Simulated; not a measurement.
# P4B4, a composed functional: a self-consistent calculation at fixed positions

Program: an electronic-structure code (development build), plane waves with its own PAW datasets. The cell is strained, with displaced atoms. It was generated, and needn't be a real material.

## Input

Lengths are in Å, energies in eV and positions fractional. Keys for the starting density, mixing and convergence are left out.

```yaml
crystal:
  lattice:
    - [-2.192574, 2.236925, 4.426427]
    - [2.386357, -2.41143, 4.610571]
    - [2.253551, 2.288263, 0.004819]
  atoms:
    - { symbol: P, position: [0.125928, 0.147593, 0.529099] }
    - { symbol: P, position: [0.123969, 0.641869, 0.982559] }
    - { symbol: P, position: [0.595601, 0.113307, 0.023608] }
    - { symbol: P, position: [0.617107, 0.607634, 0.469119] }
    - { symbol: B, position: [0.004018, 0.997279, 0.98431] }
    - { symbol: B, position: [0.013006, 0.491081, 0.458951] }
    - { symbol: B, position: [0.468984, 0.028957, 0.467405] }
    - { symbol: B, position: [0.457388, 0.516216, 0.995469] }
kpoints:
  mp_grid: { grid: [4, 4, 6], shift: [0.5, 0.0, 0.0] }
magnetization:
  spin_polarized: false
scf:
  occupations: { method: gaussian, width: 0.252 }
  lower_state_search: "off"
hamiltonian:
  pseudopotentials: { kind: paw }
  xc: { exchange: rpw86, correlation: lyp }
basis:
  ecutwfc: 420
```

## Result

- Free energy: -3712.7680 eV per cell, -464.0960 eV per atom (its zero depends on the PAW datasets)
- Energy extrapolated to zero smearing: -3712.7671 eV per cell
- Valence electrons: 32
- k-points at the start of the run: 48
- Spin: not polarised

Electrons near each atom are the smooth valence density's integral over a sphere (radii in Å: P 1.39, B 1.15). The spheres may overlap, only waves up to 11 Å⁻¹ are summed, and the values aren't ionic charges.

| Atom | Electrons |
|---|---|
| P 1 | 5.44 |
| P 2 | 5.48 |
| P 3 | 5.21 |
| P 4 | 4.98 |
| B 5 | 3.17 |
| B 6 | 3.29 |
| B 7 | 3.59 |
| B 8 | 3.46 |

Long-wave Fourier components of the smooth valence density, as its integral over the cell times exp(-iG·r), in electrons:

| h k l | d, Å | Re | Im |
|---|---|---|---|
| 0 1 0 | 5.432 | -0.21 | -0.46 |
| 1 0 0 | 5.146 | -0.47 | -1.93 |
| 1 1 0 | 4.513 | -0.48 | 0.32 |
| 1 -1 0 | 3.258 | 0.00 | -0.15 |
| 0 0 1 | 3.211 | 0.09 | -0.67 |
| 1 2 0 | 2.793 | -1.25 | 1.29 |
| 0 1 -1 | 2.777 | 0.31 | 0.68 |
| 0 1 1 | 2.752 | 0.36 | 1.15 |
| 1 0 1 | 2.742 | 0.45 | 0.54 |
| 0 2 0 | 2.716 | 4.97 | -6.31 |
| 1 0 -1 | 2.707 | -0.60 | -0.85 |
| 2 1 0 | 2.674 | 0.32 | -0.25 |
| 1 1 1 | 2.621 | 4.65 | 6.03 |
| 1 1 -1 | 2.612 | 4.64 | 4.63 |

This state isn't known to be the ground state.
